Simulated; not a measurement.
# CrGa7P8, r2SCAN: a self-consistent calculation at fixed positions

Program: an electronic-structure code (development build), plane waves with its own PAW datasets. The cell is a crystal's, with a point defect. It was generated, and needn't be a real material.

## Input

Lengths are in Å, energies in eV and positions fractional. Keys for the starting density, mixing and convergence are left out.

```yaml
crystal:
  lattice:
    - [0.0, 5.52912186, 5.52912186]
    - [5.52912186, 0.0, 5.52912186]
    - [5.52912186, 5.52912186, 0.0]
  atoms:
    - { symbol: Cr, position: [0.0, 0.0, 0.0], spin: 3.0 }
    - { symbol: Ga, position: [0.0, 0.0, 0.5] }
    - { symbol: Ga, position: [0.0, 0.5, 0.0] }
    - { symbol: Ga, position: [0.0, 0.5, 0.5] }
    - { symbol: Ga, position: [0.5, 0.0, 0.0] }
    - { symbol: Ga, position: [0.5, 0.0, 0.5] }
    - { symbol: Ga, position: [0.5, 0.5, 0.0] }
    - { symbol: Ga, position: [0.5, 0.5, 0.5] }
    - { symbol: P, position: [0.125, 0.125, 0.125] }
    - { symbol: P, position: [0.125, 0.125, 0.625] }
    - { symbol: P, position: [0.125, 0.625, 0.125] }
    - { symbol: P, position: [0.125, 0.625, 0.625] }
    - { symbol: P, position: [0.625, 0.125, 0.125] }
    - { symbol: P, position: [0.625, 0.125, 0.625] }
    - { symbol: P, position: [0.625, 0.625, 0.125] }
    - { symbol: P, position: [0.625, 0.625, 0.625] }
kpoints:
  mp_grid: { grid: [3, 3, 3], shift: [0.0, 0.0, 0.0] }
magnetization:
  spin_polarized: true
scf:
  occupations: { method: fermi_dirac }
hamiltonian:
  pseudopotentials: { kind: paw }
  xc: r2scan
basis:
  ecutwfc: 500
```

## Result

- Free energy: -35994.8056 eV per cell, -2249.6753 eV per atom (its zero depends on the PAW datasets)
- Energy extrapolated to zero smearing: -35994.7659 eV per cell
- Valence electrons: 145
- k-points at the start of the run: 4
- Spin: collinear
- Total spin moment of the cell: about 3.0 μB

Electrons near each atom are the smooth valence density's integral over a sphere (radii in Å: Cr 1.40, Ga 1.40, P 1.39). The spheres may overlap, only waves up to 11 Å⁻¹ are summed, and the values aren't ionic charges. The spin moments are the program's own, from other spheres that don't overlap.

| Atom | Electrons | Spin moment, μB |
|---|---|---|
| Cr 1 | 13.24 | 2.89 |
| Ga 2 | 12.18 | 0.01 |
| Ga 3 | 12.18 | 0.01 |
| Ga 4 | 12.18 | 0.01 |
| Ga 5 | 12.18 | 0.01 |
| Ga 6 | 12.18 | 0.01 |
| Ga 7 | 12.18 | 0.01 |
| Ga 8 | 12.20 | 0.00 |
| P 9 | 4.62 | -0.09 |
| P 10 | 4.62 | -0.09 |
| P 11 | 4.62 | -0.09 |
| P 12 | 4.62 | 0.00 |
| P 13 | 4.62 | -0.09 |
| P 14 | 4.62 | 0.00 |
| P 15 | 4.62 | 0.00 |
| P 16 | 4.62 | 0.00 |

Long-wave Fourier components of the smooth valence density, as its integral over the cell times exp(-iG·r), in electrons:

| h k l | d, Å | Re | Im |
|---|---|---|---|
| 0 0 1 | 6.385 | 0.83 | -0.01 |
| 0 1 0 | 6.385 | 0.83 | -0.01 |
| 1 0 0 | 6.385 | 0.83 | -0.01 |
| 1 1 1 | 6.385 | 0.83 | 0.01 |
| 0 1 1 | 5.529 | 0.77 | 0.00 |
| 1 0 1 | 5.529 | 0.77 | 0.00 |
| 1 1 0 | 5.529 | 0.77 | 0.00 |
| 0 1 -1 | 3.910 | 0.58 | 0.00 |
| 1 0 -1 | 3.910 | 0.58 | 0.00 |
| 1 1 2 | 3.910 | 0.58 | 0.00 |
| 1 2 1 | 3.910 | 0.58 | 0.00 |
| 1 -1 0 | 3.910 | 0.58 | 0.00 |
| 2 1 1 | 3.910 | 0.58 | 0.00 |
| 0 1 2 | 3.334 | 0.41 | 0.02 |

This state isn't known to be the ground state.
